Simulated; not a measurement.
# Dy2Cd2Au2, PBE +U: a self-consistent calculation at fixed positions

Program: an electronic-structure code (development build), plane waves with its own PAW datasets. The cell is a known structure type with other elements put in, at an estimated volume. It was generated, and needn't be a real material.

## Input

Lengths are in Å, energies in eV and positions fractional. Keys for the starting density, mixing and convergence are left out.

```yaml
crystal:
  lattice:
    - [0.0, 3.34916266, 3.34916266]
    - [3.34916266, 0.0, 3.34916266]
    - [6.69832531, 6.69832531, 0.0]
  atoms:
    - { symbol: Dy, position: [0.25, 0.25, 0.125], spin: 5.0 }
    - { symbol: Dy, position: [0.25, 0.25, 0.625], spin: 5.0 }
    - { symbol: Cd, position: [0.5, 0.5, 0.25] }
    - { symbol: Cd, position: [0.5, 0.5, 0.75] }
    - { symbol: Au, position: [0.0, 0.0, 0.0] }
    - { symbol: Au, position: [0.0, 0.0, 0.5] }
kpoints:
  mp_grid: { grid: [5, 5, 3], shift: [0.0, 0.0, 0.5] }
magnetization:
  spin_polarized: true
scf:
  occupations: { method: fermi_dirac }
hamiltonian:
  pseudopotentials: { kind: paw }
  xc: pbe
  hubbard:
    projectors: all-electron-ortho-atomic
    sites: [{ species: Dy, l: f, u_eff: 6.09 }]
basis:
  ecutwfc: 420
```

## Result

- Free energy: -64017.7120 eV per cell, -10669.6187 eV per atom (its zero depends on the PAW datasets)
- Energy extrapolated to zero smearing: -64017.6450 eV per cell
- Valence electrons: 118
- k-points at the start of the run: 38 (the crystal's symmetry wasn't imposed)
- Spin: collinear
- Total spin moment of the cell: about 10.6 μB

Electrons near each atom are the smooth valence density's integral over a sphere (radii in Å: Dy 1.40, Cd 1.40, Au 1.40). The spheres may overlap, only waves up to 11 Å⁻¹ are summed, and the values aren't ionic charges. The spin moments are the program's own, from other spheres that don't overlap.

| Atom | Electrons | Spin moment, μB |
|---|---|---|
| Dy 1 | 17.83 | 5.09 |
| Dy 2 | 17.83 | 5.09 |
| Cd 3 | 18.87 | 0.02 |
| Cd 4 | 18.87 | 0.02 |
| Au 5 | 17.88 | 0.00 |
| Au 6 | 17.88 | 0.00 |

Long-wave Fourier components of the smooth valence density, as the integral over the cell of the density times exp(-iG·r), in electrons:

| h k l | d, Å | Re | Im |
|---|---|---|---|
| 0 1 0 | 3.867 | -2.87 | -29.0 |
| 1 0 0 | 3.867 | -2.87 | -29.0 |
| 1 1 2 | 3.867 | -2.87 | 29.0 |
| 0 0 2 | 3.867 | -2.87 | -29.0 |
| 1 1 0 | 3.349 | 27.5 | 0.00 |
| 0 1 2 | 3.349 | 27.5 | 0.00 |
| 1 0 2 | 3.349 | 27.5 | 0.00 |
| 1 2 2 | 2.368 | 60.7 | 0.00 |
| 1 -1 0 | 2.368 | 60.8 | 0.00 |
| 2 1 2 | 2.368 | 60.8 | 0.00 |
| 0 1 -2 | 2.368 | 60.7 | 0.00 |
| 1 0 -2 | 2.368 | 60.8 | 0.00 |
| 1 1 4 | 2.368 | 60.7 | 0.00 |
| 2 2 2 | 2.020 | -4.40 | -17.1 |

This state isn't known to be the ground state. An open f shell has many self-consistent states, and a run often ends in a higher one.
